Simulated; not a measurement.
# Ag2LaIn, a composed functional: a self-consistent calculation at fixed positions

Program: an electronic-structure code (development build), plane waves with its own PAW datasets. The cell is a crystal's, with a point defect. It was generated, and needn't be a real material.

## Input

Lengths are in Å, energies in eV and positions fractional. Keys for the starting density, mixing and convergence are left out.

```yaml
crystal:
  lattice:
    - [-0.01546, 3.638474, 3.63126]
    - [3.503459, -0.10723, 3.72303]
    - [3.475432, 3.702218, -0.079204]
  atoms:
    - { symbol: Ag, position: [0.282601, 0.220485, 0.230942] }
    - { symbol: La, position: [0.779049, 0.765602, 0.73933] }
    - { symbol: In, position: [0.929321, 0.069596, 0.026288] }
    - { symbol: Ag, position: [0.468295, 0.524932, 0.501217] }
kpoints:
  mp_grid: { grid: [4, 4, 4], shift: [0.5, 0.0, 0.0] }
magnetization:
  spin_polarized: false
scf:
  occupations: { method: methfessel_paxton, width: 0.2136 }
  lower_state_search: "off"
hamiltonian:
  pseudopotentials: { kind: paw }
  xc: { exchange: pbe, correlation: lyp }
basis:
  ecutwfc: 420
```

## Result

- Free energy: -27014.4526 eV per cell, -6753.6132 eV per atom (its zero depends on the PAW datasets)
- Energy extrapolated to zero smearing: -27014.4537 eV per cell
- Valence electrons: 62
- k-points at the start of the run: 32
- Spin: not polarised

Electrons near each atom are the smooth valence density's integral over a sphere (radii in Å: Ag 1.40, La 1.40, In 1.40). The spheres may overlap, only waves up to 11 Å⁻¹ are summed, and the values aren't ionic charges.

| Atom | Electrons |
|---|---|
| Ag 1 | 18.04 |
| La 2 | 8.28 |
| In 3 | 11.60 |
| Ag 4 | 18.08 |

Long-wave Fourier components of the smooth valence density, as the integral over the cell of the density times exp(-iG·r), in electrons:

| h k l | d, Å | Re | Im |
|---|---|---|---|
| 0 1 0 | 4.288 | -2.93 | -10.5 |
| 0 0 1 | 4.243 | -4.39 | -10.4 |
| 1 0 0 | 4.154 | -8.24 | -7.76 |
| 1 1 1 | 4.130 | -8.59 | 7.11 |
| 1 0 1 | 3.721 | 2.96 | 7.08 |
| 1 1 0 | 3.714 | 3.70 | 2.48 |
| 0 1 1 | 3.497 | 2.50 | -11.2 |
| 0 1 -1 | 2.691 | 32.7 | -3.31 |
| 2 1 1 | 2.570 | 30.8 | 2.11 |
| 1 -1 0 | 2.563 | 27.6 | 4.39 |
| 1 2 1 | 2.550 | 29.5 | -2.69 |
| 1 0 -1 | 2.542 | 29.2 | 1.70 |
| 1 1 2 | 2.533 | 30.5 | 0.28 |
| 1 -1 1 | 2.267 | -7.53 | -6.87 |

This state isn't known to be the ground state.
